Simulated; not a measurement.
# PtZn3, PBE: a self-consistent calculation at fixed positions

Program: an electronic-structure code (development build), plane waves with its own PAW datasets. The cell is a known structure type with other elements put in, then strained and with its atoms displaced. It was generated, and needn't be a real material.

## Input

Lengths are in Å, energies in eV and positions fractional. Keys for the starting density, mixing and convergence are left out.

```yaml
crystal:
  lattice:
    - [3.902136, -0.038923, 0.049389]
    - [-0.038923, 3.898759, -0.072114]
    - [0.049389, -0.072114, 3.894543]
  atoms:
    - { symbol: Pt, position: [0.011552, 0.010737, 0.968501] }
    - { symbol: Zn, position: [0.003644, 0.442868, 0.483833] }
    - { symbol: Zn, position: [0.508874, 0.025801, 0.477515] }
    - { symbol: Zn, position: [0.44805, 0.518673, 0.991516] }
kpoints:
  mp_grid: { grid: [5, 5, 5], shift: [0.0, 0.5, 0.5] }
magnetization:
  spin_polarized: false
scf:
  occupations: { method: fermi_dirac }
  lower_state_search: "off"
hamiltonian:
  pseudopotentials: { kind: paw }
  xc: pbe
basis:
  ecutwfc: 420
```

## Result

- Free energy: -22481.1789 eV per cell, -5620.2947 eV per atom (its zero depends on the PAW datasets)
- Energy extrapolated to zero smearing: -22481.1612 eV per cell
- Valence electrons: 54
- k-points at the start of the run: 63
- Spin: not polarised

Electrons near each atom are the smooth valence density's integral over a sphere (radii in Å: Pt 1.40, Zn 1.40). The spheres may overlap, only waves up to 11 Å⁻¹ are summed, and the values aren't ionic charges.

| Atom | Electrons |
|---|---|
| Pt 1 | 17.08 |
| Zn 2 | 11.48 |
| Zn 3 | 11.40 |
| Zn 4 | 11.40 |

Long-wave Fourier components of the smooth valence density, as its integral over the cell times exp(-iG·r), in electrons:

| h k l | d, Å | Re | Im |
|---|---|---|---|
| 1 0 0 | 3.901 | 4.20 | -3.73 |
| 0 1 0 | 3.896 | 4.23 | -4.69 |
| 0 0 1 | 3.892 | 3.58 | 0.80 |
| 0 1 -1 | 2.805 | 1.92 | 3.19 |
| 1 0 1 | 2.790 | 2.53 | -1.69 |
| 1 -1 0 | 2.784 | 1.86 | 5.58 |
| 1 1 0 | 2.730 | 2.27 | -0.65 |
| 1 0 -1 | 2.721 | 1.72 | -5.38 |
| 0 1 1 | 2.704 | 0.95 | 5.48 |
| 1 -1 1 | 2.312 | 27.8 | 4.70 |
| 1 1 -1 | 2.244 | 27.3 | -2.29 |
| 1 1 1 | 2.227 | 27.3 | 4.61 |
| 1 -1 -1 | 2.218 | 26.7 | -2.33 |
| 2 0 0 | 1.950 | 23.4 | 1.92 |

This state isn't known to be the ground state.
